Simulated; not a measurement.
# K2LiAlF6, r2SCAN: a self-consistent calculation at fixed positions

Program: an electronic-structure code (development build), plane waves with its own PAW datasets. The cell is strained, with displaced atoms. It was generated, and needn't be a real material.

## Input

Lengths are in Å, energies in eV and positions fractional. Keys for the starting density, mixing and convergence are left out.

```yaml
crystal:
  lattice:
    - [0.063637, 3.968418, 3.994663]
    - [4.058385, 0.02919, 4.02911]
    - [4.080509, 4.024989, 0.007066]
  atoms:
    - { symbol: K, position: [0.185029, 0.239445, 0.305739] }
    - { symbol: K, position: [0.735802, 0.720271, 0.764849] }
    - { symbol: Li, position: [0.528679, 0.48754, 0.501611] }
    - { symbol: Al, position: [0.001876, 0.978185, 0.99322] }
    - { symbol: F, position: [0.759905, 0.195998, 0.215953] }
    - { symbol: F, position: [0.205251, 0.770694, 0.263685] }
    - { symbol: F, position: [0.207832, 0.7456, 0.777166] }
    - { symbol: F, position: [0.737149, 0.279566, 0.761825] }
    - { symbol: F, position: [0.262746, 0.255573, 0.712892] }
    - { symbol: F, position: [0.773884, 0.756402, 0.241007] }
kpoints:
  mp_grid: { grid: [4, 4, 4], shift: [0.0, 0.5, 0.5] }
magnetization:
  spin_polarized: false
scf:
  occupations: { method: gaussian, width: 0.0189 }
  lower_state_search: "off"
hamiltonian:
  pseudopotentials: { kind: paw }
  xc: r2scan
basis:
  ecutwfc: 500
```

## Result

- Free energy: -8705.1763 eV per cell, -870.5176 eV per atom (its zero depends on the PAW datasets)
- Energy extrapolated to zero smearing: -8705.1763 eV per cell
- Valence electrons: 66
- k-points at the start of the run: 32
- Spin: not polarised

Electrons near each atom are the smooth valence density's integral over a sphere (radii in Å: K 1.40, Li 1.40, Al 1.40, F 0.96). The spheres may overlap, only waves up to 11 Å⁻¹ are summed, and the values aren't ionic charges.

| Atom | Electrons |
|---|---|
| K 1 | 7.87 |
| K 2 | 7.86 |
| Li 3 | 3.19 |
| Al 4 | 3.69 |
| F 5 | 6.80 |
| F 6 | 6.76 |
| F 7 | 6.78 |
| F 8 | 6.77 |
| F 9 | 6.73 |
| F 10 | 6.80 |

Long-wave Fourier components of the smooth valence density, as its integral over the cell times exp(-iG·r), in electrons:

| h k l | d, Å | Re | Im |
|---|---|---|---|
| 1 1 1 | 4.667 | 4.85 | 1.05 |
| 0 0 1 | 4.657 | -1.46 | 0.33 |
| 0 1 0 | 4.622 | -0.19 | 0.25 |
| 1 0 0 | 4.570 | 4.86 | 1.30 |
| 0 1 1 | 4.037 | 3.75 | -2.56 |
| 1 1 0 | 4.008 | 3.35 | 1.06 |
| 1 0 1 | 3.981 | 2.80 | -0.07 |
| 1 1 2 | 2.865 | 1.88 | -1.19 |
| 1 2 1 | 2.859 | 2.03 | -3.90 |
| 0 1 -1 | 2.835 | 0.34 | 8.03 |
| 1 0 -1 | 2.829 | 0.11 | 8.63 |
| 2 1 1 | 2.815 | -0.40 | 7.51 |
| 1 -1 0 | 2.805 | 1.63 | -2.92 |
| 1 2 2 | 2.450 | -4.29 | -2.60 |

This state isn't known to be the ground state.
